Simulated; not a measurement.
# LiZnP, PBE: a self-consistent calculation at fixed positions

Program: an electronic-structure code (development build), plane waves with its own PAW datasets. The cell matches entry 1538772 of the Crystallography Open Database, at 0.979 times its volume per atom.

## Input

Lengths are in Å, energies in eV and positions fractional. Keys for the starting density, mixing and convergence are left out.

```yaml
crystal:
  lattice:
    - [0.0, 2.868827, 2.868827]
    - [2.868827, 0.0, 2.868827]
    - [2.868827, 2.868827, 0.0]
  atoms:
    - { symbol: Li, position: [0.75, 0.75, 0.75] }
    - { symbol: Zn, position: [0.25, 0.25, 0.25] }
    - { symbol: P, position: [0.0, 0.0, 0.0] }
kpoints:
  mp_grid: { grid: [5, 5, 5], shift: [0.0, 0.0, 0.0] }
magnetization:
  spin_polarized: false
scf:
  occupations: { method: fermi_dirac }
  lower_state_search: "off"
hamiltonian:
  pseudopotentials: { kind: paw }
  xc: pbe
basis:
  ecutwfc: 420
```

## Result

- Free energy: -4281.0851 eV per cell, -1427.0284 eV per atom (its zero depends on the PAW datasets)
- Energy extrapolated to zero smearing: -4281.0850 eV per cell
- Valence electrons: 20
- k-points at the start of the run: 10
- Spin: not polarised

Electrons near each atom are the smooth valence density's integral over a sphere (radii in Å: Li 1.40, Zn 1.40, P 1.39). The spheres may overlap, only waves up to 11 Å⁻¹ are summed, and the values aren't ionic charges.

| Atom | Electrons |
|---|---|
| Li 1 | 2.93 |
| Zn 2 | 11.34 |
| P 3 | 4.63 |

Long-wave Fourier components of the smooth valence density, as its integral over the cell times exp(-iG·r), in electrons:

| h k l | d, Å | Re | Im |
|---|---|---|---|
| 0 0 1 | 3.313 | 2.23 | -6.90 |
| 0 1 0 | 3.313 | 2.23 | -6.90 |
| 1 0 0 | 3.313 | 2.23 | -6.90 |
| 1 1 1 | 3.313 | 2.23 | 6.90 |
| 0 1 1 | 2.869 | -8.37 | 0.00 |
| 1 0 1 | 2.869 | -8.37 | 0.00 |
| 1 1 0 | 2.869 | -8.37 | 0.00 |
| 0 1 -1 | 2.029 | 8.26 | 0.00 |
| 1 0 -1 | 2.029 | 8.26 | 0.00 |
| 1 1 2 | 2.029 | 8.26 | 0.00 |
| 1 2 1 | 2.029 | 8.26 | 0.00 |
| 1 -1 0 | 2.029 | 8.26 | 0.00 |
| 2 1 1 | 2.029 | 8.26 | 0.00 |
| 0 1 2 | 1.730 | -0.08 | 4.22 |

This state isn't known to be the ground state.
